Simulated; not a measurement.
# TbSb, PBE: a self-consistent calculation at fixed positions

Program: an electronic-structure code (development build), plane waves with its own PAW datasets. The cell is a known structure type with other elements put in, at an estimated volume. It was generated, and needn't be a real material.

## Input

Lengths are in Å, energies in eV and positions fractional. Keys for the starting density, mixing and convergence are left out.

```yaml
crystal:
  lattice:
    - [0.0, 3.150716, 3.150716]
    - [3.150716, 0.0, 3.150716]
    - [3.150716, 3.150716, 0.0]
  atoms:
    - { symbol: Tb, position: [0.0, 0.0, 0.0] }
    - { symbol: Sb, position: [0.5, 0.5, 0.5] }
kpoints:
  mp_grid: { grid: [5, 5, 5], shift: [0.0, 0.0, 0.0] }
magnetization:
  spin_polarized: false
scf:
  occupations: { method: cold, width: 0.0125 }
  lower_state_search: "off"
hamiltonian:
  pseudopotentials: { kind: paw }
  xc: pbe
basis:
  ecutwfc: 420
```

## Result

- Free energy: -16424.7107 eV per cell, -8212.3553 eV per atom (its zero depends on the PAW datasets)
- Energy extrapolated to zero smearing: -16424.7101 eV per cell
- Valence electrons: 34
- k-points at the start of the run: 10
- Spin: not polarised

Electrons near each atom are the smooth valence density's integral over a sphere (radii in Å: Tb 1.40, Sb 1.40). The spheres may overlap, only waves up to 11 Å⁻¹ are summed, and the values aren't ionic charges.

| Atom | Electrons |
|---|---|
| Tb 1 | 16.81 |
| Sb 2 | 13.26 |

Long-wave Fourier components of the smooth valence density, as its integral over the cell times exp(-iG·r), in electrons:

| h k l | d, Å | Re | Im |
|---|---|---|---|
| 0 0 1 | 3.638 | 2.89 | 0.00 |
| 0 1 0 | 3.638 | 2.89 | 0.00 |
| 1 0 0 | 3.638 | 2.89 | 0.00 |
| 1 1 1 | 3.638 | 2.89 | 0.00 |
| 0 1 1 | 3.151 | 21.3 | 0.00 |
| 1 0 1 | 3.151 | 21.3 | 0.00 |
| 1 1 0 | 3.151 | 21.3 | 0.00 |
| 0 1 -1 | 2.228 | 15.4 | 0.00 |
| 1 0 -1 | 2.228 | 15.4 | 0.00 |
| 1 1 2 | 2.228 | 15.4 | 0.00 |
| 1 2 1 | 2.228 | 15.4 | 0.00 |
| 1 -1 0 | 2.228 | 15.4 | 0.00 |
| 2 1 1 | 2.228 | 15.4 | 0.00 |
| 0 1 2 | 1.900 | 1.80 | 0.00 |

A later search on this cell and these settings reached a state 47 meV per atom lower, so the state above isn't the ground state.
